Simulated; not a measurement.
# Ir2Eu4Ga6, PBE: a self-consistent calculation at fixed positions

Program: an electronic-structure code (development build), plane waves with its own PAW datasets. The cell is strained, with displaced atoms. It was generated, and needn't be a real material.

## Input

Lengths are in Å, energies in eV and positions fractional. Keys for the starting density, mixing and convergence are left out.

```yaml
crystal:
  lattice:
    - [5.662712, 0.031635, 0.064161]
    - [-2.80396, 4.822533, 0.009772]
    - [0.0982, 0.073966, 8.071863]
  atoms:
    - { symbol: Ir, position: [0.990069, 0.990473, 0.000128] }
    - { symbol: Ir, position: [0.010364, 0.015842, 0.486445] }
    - { symbol: Eu, position: [0.658748, 0.329258, 0.557277] }
    - { symbol: Eu, position: [0.337845, 0.687708, 0.04674] }
    - { symbol: Eu, position: [0.649729, 0.325775, 0.956096] }
    - { symbol: Eu, position: [0.35306, 0.665905, 0.424286] }
    - { symbol: Ga, position: [0.3378, 0.199389, 0.242868] }
    - { symbol: Ga, position: [0.156151, 0.310183, 0.747622] }
    - { symbol: Ga, position: [0.82802, 0.138892, 0.258675] }
    - { symbol: Ga, position: [0.677133, 0.850392, 0.73227] }
    - { symbol: Ga, position: [0.83256, 0.671016, 0.248372] }
    - { symbol: Ga, position: [0.157544, 0.828532, 0.75568] }
kpoints:
  mp_grid: { grid: [4, 4, 3], shift: [0.0, 0.0, 0.5] }
magnetization:
  spin_polarized: false
scf:
  occupations: { method: fermi_dirac }
  lower_state_search: "off"
hamiltonian:
  pseudopotentials: { kind: paw }
  xc: pbe
basis:
  ecutwfc: 420
```

## Result

- Free energy: -81616.0489 eV per cell, -6801.3374 eV per atom (its zero depends on the PAW datasets)
- Energy extrapolated to zero smearing: -81614.5704 eV per cell
- Valence electrons: 180
- k-points at the start of the run: 26
- Spin: not polarised

Electrons near each atom are the smooth valence density's integral over a sphere (radii in Å: Ir 1.40, Eu 1.40, Ga 1.40). The spheres may overlap, only waves up to 11 Å⁻¹ are summed, and the values aren't ionic charges.

| Atom | Electrons |
|---|---|
| Ir 1 | 16.12 |
| Ir 2 | 16.16 |
| Eu 3 | 14.90 |
| Eu 4 | 14.94 |
| Eu 5 | 14.94 |
| Eu 6 | 14.93 |
| Ga 7 | 12.38 |
| Ga 8 | 12.30 |
| Ga 9 | 12.44 |
| Ga 10 | 12.27 |
| Ga 11 | 12.38 |
| Ga 12 | 12.24 |

Long-wave Fourier components of the smooth valence density, as its integral over the cell times exp(-iG·r), in electrons:

| h k l | d, Å | Re | Im |
|---|---|---|---|
| 0 0 1 | 8.069 | 0.43 | -3.32 |
| 1 0 0 | 4.910 | 9.83 | 1.39 |
| 1 -1 0 | 4.863 | 17.5 | 1.59 |
| 0 1 0 | 4.838 | 16.4 | -1.14 |
| 1 0 1 | 4.250 | 3.74 | 0.38 |
| 1 -1 1 | 4.186 | -3.86 | -7.02 |
| 0 1 1 | 4.182 | -1.61 | 4.46 |
| 1 -1 -1 | 4.145 | -1.50 | -0.89 |
| 1 0 -1 | 4.141 | -3.96 | -4.04 |
| 0 1 -1 | 4.117 | 2.55 | 0.93 |
| 0 0 2 | 4.035 | -0.92 | 1.74 |
| 1 0 2 | 3.163 | -2.66 | 2.69 |
| 0 1 2 | 3.126 | -5.57 | -0.84 |
| 1 -1 2 | 3.122 | -9.63 | -2.66 |

This state isn't known to be the ground state.
